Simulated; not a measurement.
# ZnI3, r2SCAN: a self-consistent calculation at fixed positions

Program: an electronic-structure code (development build), plane waves with its own PAW datasets. The system is an isolated atom, molecule or cluster in a periodic box.

## Input

Lengths are in Å, energies in eV and positions fractional. Keys for the starting density, mixing and convergence are left out.

```yaml
crystal:
  lattice:
    - [11.300409, 0.0, 0.0]
    - [0.0, 15.282656, 0.0]
    - [0.0, 0.0, 14.923283]
  atoms:
    - { symbol: Zn, position: [0.497575072, 0.511502577, 0.529038437] }
    - { symbol: I, position: [0.490499909, 0.362688901, 0.603564061] }
    - { symbol: I, position: [0.505778419, 0.514594042, 0.37142293] }
    - { symbol: I, position: [0.509500091, 0.637311099, 0.62857707] }
kpoints:
  mp_grid: { grid: [1, 1, 1], shift: [0.0, 0.0, 0.0] }
magnetization:
  spin_polarized: false
scf:
  occupations: { method: fermi_dirac }
  lower_state_search: "off"
hamiltonian:
  pseudopotentials: { kind: paw }
  xc: r2scan
total_charge: 1
basis:
  ecutwfc: 500
```

## Result

- Free energy: -25902.7747 eV per cell, -6475.6937 eV per atom (its zero depends on the PAW datasets)
- Energy extrapolated to zero smearing: -25902.5345 eV per cell
- Valence electrons: 62
- k-points at the start of the run: 1
- Spin: not polarised

Electrons near each atom are the smooth valence density's integral over a sphere (radii in Å: Zn 1.40, I 1.40). The spheres may overlap, only waves up to 11 Å⁻¹ are summed, and the values aren't ionic charges.

| Atom | Electrons |
|---|---|
| Zn 1 | 11.43 |
| I 2 | 14.94 |
| I 3 | 15.00 |
| I 4 | 14.97 |

Long-wave Fourier components of the smooth valence density, as its integral over the cell times exp(-iG·r), in electrons:

| h k l | d, Å | Re | Im |
|---|---|---|---|
| 0 1 0 | 15.283 | -49.2 | 2.33 |
| 0 0 1 | 14.923 | -47.0 | 12.0 |
| 1 0 0 | 11.300 | -59.5 | 0.41 |
| 0 1 1 | 10.677 | 37.2 | -4.98 |
| 0 1 -1 | 10.677 | 38.2 | 3.86 |
| 1 1 0 | 9.086 | 45.8 | -2.65 |
| 1 -1 0 | 9.086 | 48.7 | 1.85 |
| 1 0 1 | 9.009 | 45.5 | -11.6 |
| 1 0 -1 | 9.009 | 44.9 | 11.4 |
| 1 1 1 | 7.761 | -35.1 | 4.09 |
| 1 1 -1 | 7.761 | -35.4 | -2.66 |
| 1 -1 1 | 7.761 | -38.2 | 4.74 |
| 1 -1 -1 | 7.761 | -36.5 | -5.52 |
| 0 2 0 | 7.641 | 21.4 | -4.37 |

This state isn't known to be the ground state.
